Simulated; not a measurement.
# Ce8P6, PBE: a self-consistent calculation at fixed positions

Program: an electronic-structure code (development build), plane waves with its own PAW datasets. The cell is a known structure type with other elements put in, then strained and with its atoms displaced. It was generated, and needn't be a real material.

## Input

Lengths are in Å, energies in eV and positions fractional. Keys for the starting density, mixing and convergence are left out.

```yaml
crystal:
  lattice:
    - [-4.4829, 4.471005, 4.559323]
    - [4.305202, -4.531367, 4.441986]
    - [4.567423, 4.61589, -4.619684]
  atoms:
    - { symbol: Ce, position: [0.128765, 0.147999, 0.17884] }
    - { symbol: Ce, position: [0.83143, 0.51775, 0.002464] }
    - { symbol: Ce, position: [0.500393, 0.000803, 0.371278] }
    - { symbol: Ce, position: [0.001837, 0.816342, 0.470342] }
    - { symbol: Ce, position: [0.374609, 0.484605, 0.021459] }
    - { symbol: Ce, position: [0.65289, 0.62989, 0.642121] }
    - { symbol: Ce, position: [0.986806, 0.356761, 0.487019] }
    - { symbol: Ce, position: [0.521652, 0.996676, 0.882532] }
    - { symbol: P, position: [0.260819, 0.624125, 0.369765] }
    - { symbol: P, position: [0.349673, 0.214312, 0.581489] }
    - { symbol: P, position: [0.743626, 0.854564, 0.083628] }
    - { symbol: P, position: [0.109876, 0.760772, 0.882834] }
    - { symbol: P, position: [0.626603, 0.371828, 0.257702] }
    - { symbol: P, position: [0.84617, 0.099553, 0.735741] }
kpoints:
  mp_grid: { grid: [3, 3, 3], shift: [0.5, 0.5, 0.5] }
magnetization:
  spin_polarized: false
scf:
  occupations: { method: fermi_dirac }
  lower_state_search: "off"
hamiltonian:
  pseudopotentials: { kind: paw }
  xc: pbe
basis:
  ecutwfc: 420
```

## Result

- Free energy: -57154.7578 eV per cell, -4082.4827 eV per atom (its zero depends on the PAW datasets)
- Energy extrapolated to zero smearing: -57153.8834 eV per cell
- Valence electrons: 126
- k-points at the start of the run: 14
- Spin: not polarised

Electrons near each atom are the smooth valence density's integral over a sphere (radii in Å: Ce 1.40, P 1.39). The spheres may overlap, only waves up to 11 Å⁻¹ are summed, and the values aren't ionic charges.

| Atom | Electrons |
|---|---|
| Ce 1 | 9.42 |
| Ce 2 | 9.41 |
| Ce 3 | 9.39 |
| Ce 4 | 9.37 |
| Ce 5 | 9.32 |
| Ce 6 | 9.37 |
| Ce 7 | 9.36 |
| Ce 8 | 9.36 |
| P 9 | 4.49 |
| P 10 | 4.54 |
| P 11 | 4.65 |
| P 12 | 4.41 |
| P 13 | 4.60 |
| P 14 | 4.38 |

Long-wave Fourier components of the smooth valence density, as its integral over the cell times exp(-iG·r), in electrons:

| h k l | d, Å | Re | Im |
|---|---|---|---|
| 1 0 -1 | 6.443 | 1.42 | 5.86 |
| 0 1 -1 | 6.433 | 2.88 | 1.14 |
| 0 0 1 | 6.405 | -1.65 | -5.97 |
| 1 0 0 | 6.352 | -1.06 | 4.89 |
| 1 -1 0 | 6.288 | 1.37 | -3.97 |
| 0 1 0 | 6.193 | -1.49 | 1.71 |
| 1 -1 1 | 4.543 | 3.55 | 0.03 |
| 1 1 -1 | 4.498 | 2.26 | 3.01 |
| 1 -1 -1 | 4.433 | 3.78 | 2.54 |
| 0 1 -2 | 3.753 | -7.68 | -5.57 |
| 1 1 -2 | 3.748 | 5.08 | 8.80 |
| 1 0 -2 | 3.723 | 3.36 | 4.51 |
| 2 0 -1 | 3.692 | -9.80 | 6.78 |
| 2 -1 0 | 3.674 | 9.79 | -6.85 |

This state isn't known to be the ground state.
